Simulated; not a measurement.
# LiIrF6, r2SCAN: a self-consistent calculation at fixed positions

Program: an electronic-structure code (development build), plane waves with its own PAW datasets. The cell is strained, with displaced atoms. It was generated, and needn't be a real material.

## Input

Lengths are in Å, energies in eV and positions fractional. Keys for the starting density, mixing and convergence are left out.

```yaml
crystal:
  lattice:
    - [2.441768, 4.287767, -0.033292]
    - [-2.48662, 4.313662, 0.010118]
    - [-2.510625, 1.43451, 4.427343]
  atoms:
    - { symbol: Li, position: [0.475885, 0.020934, 0.489106] }
    - { symbol: Ir, position: [0.986974, 0.016758, 0.994022] }
    - { symbol: F, position: [0.221685, 0.127659, 0.766026] }
    - { symbol: F, position: [0.649602, 0.473282, 0.759252] }
    - { symbol: F, position: [0.895363, 0.897077, 0.744295] }
    - { symbol: F, position: [0.778035, 0.846436, 0.256351] }
    - { symbol: F, position: [0.362509, 0.523426, 0.224881] }
    - { symbol: F, position: [0.130924, 0.113084, 0.247621] }
kpoints:
  mp_grid: { grid: [5, 5, 4], shift: [0.0, 0.5, 0.5] }
magnetization:
  spin_polarized: false
scf:
  occupations: { method: fermi_dirac }
  lower_state_search: "off"
hamiltonian:
  pseudopotentials: { kind: paw }
  xc: r2scan
basis:
  ecutwfc: 500
```

## Result

- Free energy: -17010.3243 eV per cell, -2126.2905 eV per atom (its zero depends on the PAW datasets)
- Energy extrapolated to zero smearing: -17010.1662 eV per cell
- Valence electrons: 62
- k-points at the start of the run: 50
- Spin: not polarised

Electrons near each atom are the smooth valence density's integral over a sphere (radii in Å: Li 1.40, Ir 1.40, F 0.96). The spheres may overlap, only waves up to 11 Å⁻¹ are summed, and the values aren't ionic charges.

| Atom | Electrons |
|---|---|
| Li 1 | 3.63 |
| Ir 2 | 17.86 |
| F 3 | 6.85 |
| F 4 | 6.88 |
| F 5 | 6.80 |
| F 6 | 6.77 |
| F 7 | 6.78 |
| F 8 | 6.79 |

Long-wave Fourier components of the smooth valence density, as the integral over the cell of the density times exp(-iG·r), in electrons:

| h k l | d, Å | Re | Im |
|---|---|---|---|
| 0 0 1 | 4.409 | 12.0 | 0.25 |
| 0 1 1 | 4.101 | 12.4 | -0.45 |
| 1 1 0 | 4.096 | 12.9 | -1.41 |
| 1 0 0 | 4.031 | 13.4 | 0.17 |
| 1 0 -1 | 3.609 | 17.8 | -1.78 |
| 1 1 1 | 3.596 | 19.0 | 1.67 |
| 0 1 0 | 3.582 | 18.0 | -1.22 |
| 0 1 2 | 2.636 | 6.53 | 1.08 |
| 1 1 -1 | 2.628 | 6.23 | -2.72 |
| 1 0 1 | 2.589 | 4.48 | 1.00 |
| 1 2 1 | 2.490 | -5.41 | -0.01 |
| 2 1 0 | 2.467 | -3.36 | 1.04 |
| 1 -1 -1 | 2.464 | -2.37 | 2.33 |
| 1 0 -2 | 2.265 | 3.50 | -0.33 |

This state isn't known to be the ground state.
